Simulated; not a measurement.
# Ce4Sb4Rh4, a composed functional +U: a self-consistent calculation at fixed positions

Program: an electronic-structure code (development build), plane waves with its own PAW datasets. The cell is a known structure type with other elements put in, then strained and with its atoms displaced. It was generated, and needn't be a real material.

## Input

Lengths are in Å, energies in eV and positions fractional. Keys for the starting density, mixing and convergence are left out.

```yaml
crystal:
  lattice:
    - [8.156481, -0.15718, -0.073123]
    - [-0.089866, 4.504285, 0.097296]
    - [-0.071476, 0.166341, 7.360696]
  atoms:
    - { symbol: Ce, position: [0.000322, 0.246754, 0.730442] }
    - { symbol: Ce, position: [0.4949, 0.750312, 0.2307] }
    - { symbol: Ce, position: [0.495694, 0.240901, 0.77702] }
    - { symbol: Ce, position: [0.00052, 0.762323, 0.277965] }
    - { symbol: Sb, position: [0.233238, 0.261885, 0.089953] }
    - { symbol: Sb, position: [0.263293, 0.749591, 0.589269] }
    - { symbol: Sb, position: [0.7324, 0.249067, 0.419082] }
    - { symbol: Sb, position: [0.769833, 0.743055, 0.914288] }
    - { symbol: Rh, position: [0.280799, 0.247869, 0.4177] }
    - { symbol: Rh, position: [0.21758, 0.74585, 0.932721] }
    - { symbol: Rh, position: [0.784284, 0.250741, 0.081878] }
    - { symbol: Rh, position: [0.72428, 0.748347, 0.579834] }
kpoints:
  mp_grid: { grid: [3, 4, 3], shift: [0.0, 0.0, 0.0] }
magnetization:
  spin_polarized: false
scf:
  occupations: { method: fermi_dirac, width: 0.0349 }
hamiltonian:
  pseudopotentials: { kind: paw }
  xc: { exchange: r2scan, correlation: pbe }
  hubbard:
    projectors: all-electron-ortho-atomic
    sites:
      - { species: Ce, l: f, u: 8.15, j: 0.94 }
      - { species: Rh, l: d, u: 1.57, j: 0.93 }
basis:
  ecutwfc: 500
```

## Result

- Free energy: -78008.6264 eV per cell, -6500.7189 eV per atom (its zero depends on the PAW datasets)
- Energy extrapolated to zero smearing: -78008.6004 eV per cell
- Valence electrons: 176
- k-points at the start of the run: 19
- Spin: not polarised

Electrons near each atom are the smooth valence density's integral over a sphere (radii in Å: Ce 1.40, Sb 1.40, Rh 1.40). The spheres may overlap, only waves up to 11 Å⁻¹ are summed, and the values aren't ionic charges.

| Atom | Electrons |
|---|---|
| Ce 1 | 9.20 |
| Ce 2 | 9.19 |
| Ce 3 | 9.19 |
| Ce 4 | 9.20 |
| Sb 5 | 13.57 |
| Sb 6 | 13.47 |
| Sb 7 | 13.49 |
| Sb 8 | 13.49 |
| Rh 9 | 16.56 |
| Rh 10 | 16.55 |
| Rh 11 | 16.51 |
| Rh 12 | 16.55 |

Eigenvalues of the Hubbard occupation matrices (for one spin):

- Ce 1 4f: 0.01 0.01 0.01 0.01 0.01 0.01 0.31
- Ce 2 4f: 0.01 0.01 0.01 0.01 0.01 0.01 0.31
- Ce 3 4f: 0.01 0.01 0.01 0.01 0.01 0.01 0.32
- Ce 4 4f: 0.01 0.01 0.01 0.01 0.01 0.01 0.30
- Rh 9 4d: 0.83 0.84 0.84 0.88 0.89
- Rh 10 4d: 0.83 0.84 0.84 0.88 0.88
- Rh 11 4d: 0.83 0.84 0.84 0.88 0.89
- Rh 12 4d: 0.83 0.84 0.85 0.88 0.89

Long-wave Fourier components of the smooth valence density, as its integral over the cell times exp(-iG·r), in electrons:

| h k l | d, Å | Re | Im |
|---|---|---|---|
| 1 0 0 | 8.151 | 1.51 | -0.68 |
| 0 0 1 | 7.355 | 0.26 | -1.19 |
| 1 0 -1 | 5.508 | 11.0 | -1.31 |
| 1 0 1 | 5.414 | 7.93 | -0.75 |
| 0 1 0 | 4.498 | -0.55 | 0.02 |
| 2 0 0 | 4.075 | -65.0 | 1.65 |
| 1 -1 0 | 4.004 | 0.05 | -0.36 |
| 0 1 1 | 3.914 | -22.6 | 0.10 |
| 1 1 0 | 3.876 | 0.00 | 1.11 |
| 0 1 -1 | 3.765 | 19.7 | 0.37 |
| 0 0 2 | 3.677 | 24.3 | -0.77 |
| 2 0 -1 | 3.591 | -3.86 | -0.27 |
| 1 -1 -1 | 3.589 | -9.16 | 1.24 |
| 2 0 1 | 3.539 | 4.51 | 1.09 |

This state isn't known to be the ground state.
